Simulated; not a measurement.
# Mg4GeIn3, r2SCAN: a self-consistent calculation at fixed positions

Program: an electronic-structure code (development build), plane waves with its own PAW datasets. The cell is a crystal's, with a point defect. It was generated, and needn't be a real material.

## Input

Lengths are in Å, energies in eV and positions fractional. Keys for the starting density, mixing and convergence are left out.

```yaml
crystal:
  lattice:
    - [4.609386, 0.174227, -0.079871]
    - [0.097635, 4.578391, 4.214235]
    - [-0.250819, -4.613765, 4.251124]
  atoms:
    - { symbol: Mg, position: [0.00012, 0.501212, 0.991419] }
    - { symbol: Mg, position: [0.995388, 0.004576, 0.490934] }
    - { symbol: Mg, position: [0.50305, 0.243159, 0.239666] }
    - { symbol: Mg, position: [0.501235, 0.752383, 0.752695] }
    - { symbol: Ge, position: [0.010875, 0.994093, 0.008841] }
    - { symbol: In, position: [0.985493, 0.506193, 0.502039] }
    - { symbol: In, position: [0.502956, 0.758672, 0.247152] }
    - { symbol: In, position: [0.494851, 0.253199, 0.761233] }
kpoints:
  mp_grid: { grid: [4, 3, 3], shift: [0.0, 0.5, 0.5] }
magnetization:
  spin_polarized: false
scf:
  occupations: { method: fermi_dirac }
  lower_state_search: "off"
hamiltonian:
  pseudopotentials: { kind: paw }
  xc: r2scan
basis:
  ecutwfc: 500
```

## Result

- Free energy: -28844.6265 eV per cell, -3605.5783 eV per atom (its zero depends on the PAW datasets)
- Energy extrapolated to zero smearing: -28844.5763 eV per cell
- Valence electrons: 93
- k-points at the start of the run: 19
- Spin: not polarised

Electrons near each atom are the smooth valence density's integral over a sphere (radii in Å: Mg 1.40, Ge 1.40, In 1.40). The spheres may overlap, only waves up to 11 Å⁻¹ are summed, and the values aren't ionic charges.

| Atom | Electrons |
|---|---|
| Mg 1 | 8.84 |
| Mg 2 | 8.82 |
| Mg 3 | 8.84 |
| Mg 4 | 8.83 |
| Ge 5 | 12.73 |
| In 6 | 11.50 |
| In 7 | 11.50 |
| In 8 | 11.49 |

Long-wave Fourier components of the smooth valence density, as its integral over the cell times exp(-iG·r), in electrons:

| h k l | d, Å | Re | Im |
|---|---|---|---|
| 0 0 1 | 6.239 | 3.12 | -0.59 |
| 0 1 0 | 6.200 | 2.31 | 0.70 |
| 1 0 0 | 4.597 | 1.60 | 0.44 |
| 0 1 -1 | 4.586 | 1.72 | 2.10 |
| 0 1 1 | 4.231 | 7.98 | -3.17 |
| 1 0 -1 | 3.845 | -0.11 | -1.31 |
| 1 1 0 | 3.739 | 0.77 | -0.71 |
| 1 -1 0 | 3.649 | 1.52 | -1.87 |
| 1 0 1 | 3.572 | 1.03 | -2.24 |
| 1 1 -1 | 3.377 | 5.65 | 1.97 |
| 1 -1 -1 | 3.169 | 1.98 | -0.90 |
| 1 -1 1 | 3.131 | 4.78 | -1.61 |
| 0 0 2 | 3.119 | 2.07 | 0.45 |
| 0 2 0 | 3.100 | 2.10 | 0.35 |

This state isn't known to be the ground state.
